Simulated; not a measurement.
# YCd4As3, r2SCAN: a self-consistent calculation at fixed positions

Program: an electronic-structure code (development build), plane waves with its own PAW datasets. The cell is a known structure type with other elements put in, at an estimated volume. It was generated, and needn't be a real material.

## Input

Lengths are in Å, energies in eV and positions fractional. Keys for the starting density, mixing and convergence are left out.

```yaml
crystal:
  lattice:
    - [4.360926, 0.0, 0.0]
    - [0.0, 4.360926, 0.0]
    - [0.0, 0.0, 10.455948]
  atoms:
    - { symbol: "Y", position: [0.0, 0.0, 0.5] }
    - { symbol: Cd, position: [0.0, 0.5, 0.16323] }
    - { symbol: Cd, position: [0.5, 0.0, 0.16323] }
    - { symbol: Cd, position: [0.0, 0.5, 0.83677] }
    - { symbol: Cd, position: [0.5, 0.0, 0.83677] }
    - { symbol: As, position: [0.5, 0.5, 0.3015] }
    - { symbol: As, position: [0.5, 0.5, 0.6985] }
    - { symbol: As, position: [0.0, 0.0, 0.0] }
kpoints:
  mp_grid: { grid: [4, 4, 2], shift: [0.0, 0.0, 0.5] }
magnetization:
  spin_polarized: false
scf:
  occupations: { method: fermi_dirac }
  lower_state_search: "off"
hamiltonian:
  pseudopotentials: { kind: paw }
  xc: r2scan
basis:
  ecutwfc: 500
```

## Result

- Free energy: -51526.0023 eV per cell, -6440.7503 eV per atom (its zero depends on the PAW datasets)
- Energy extrapolated to zero smearing: -51525.9163 eV per cell
- Valence electrons: 136
- k-points at the start of the run: 6
- Spin: not polarised

Electrons near each atom are the smooth valence density's integral over a sphere (radii in Å: Y 1.40, Cd 1.40, As 1.40). The spheres may overlap, only waves up to 11 Å⁻¹ are summed, and the values aren't ionic charges.

| Atom | Electrons |
|---|---|
| Y 1 | 8.60 |
| Cd 2 | 18.83 |
| Cd 3 | 18.83 |
| Cd 4 | 18.83 |
| Cd 5 | 18.83 |
| As 6 | 14.15 |
| As 7 | 14.15 |
| As 8 | 14.26 |

Long-wave Fourier components of the smooth valence density, as its integral over the cell times exp(-iG·r), in electrons:

| h k l | d, Å | Re | Im |
|---|---|---|---|
| 0 0 1 | 10.456 | 35.0 | 0.00 |
| 0 0 2 | 5.228 | -31.6 | 0.00 |
| 0 1 0 | 4.361 | -5.19 | 0.00 |
| 1 0 0 | 4.361 | -5.19 | 0.00 |
| 0 1 1 | 4.025 | 12.7 | 0.00 |
| 0 1 -1 | 4.025 | 12.7 | 0.00 |
| 1 0 1 | 4.025 | 12.7 | 0.00 |
| 1 0 -1 | 4.025 | 12.7 | 0.00 |
| 0 0 3 | 3.485 | -35.5 | 0.00 |
| 0 1 2 | 3.349 | 33.8 | 0.00 |
| 0 1 -2 | 3.349 | 33.8 | 0.00 |
| 1 0 2 | 3.349 | 33.8 | 0.00 |
| 1 0 -2 | 3.349 | 33.8 | 0.00 |
| 1 1 0 | 3.084 | -18.8 | 0.00 |

This state isn't known to be the ground state.
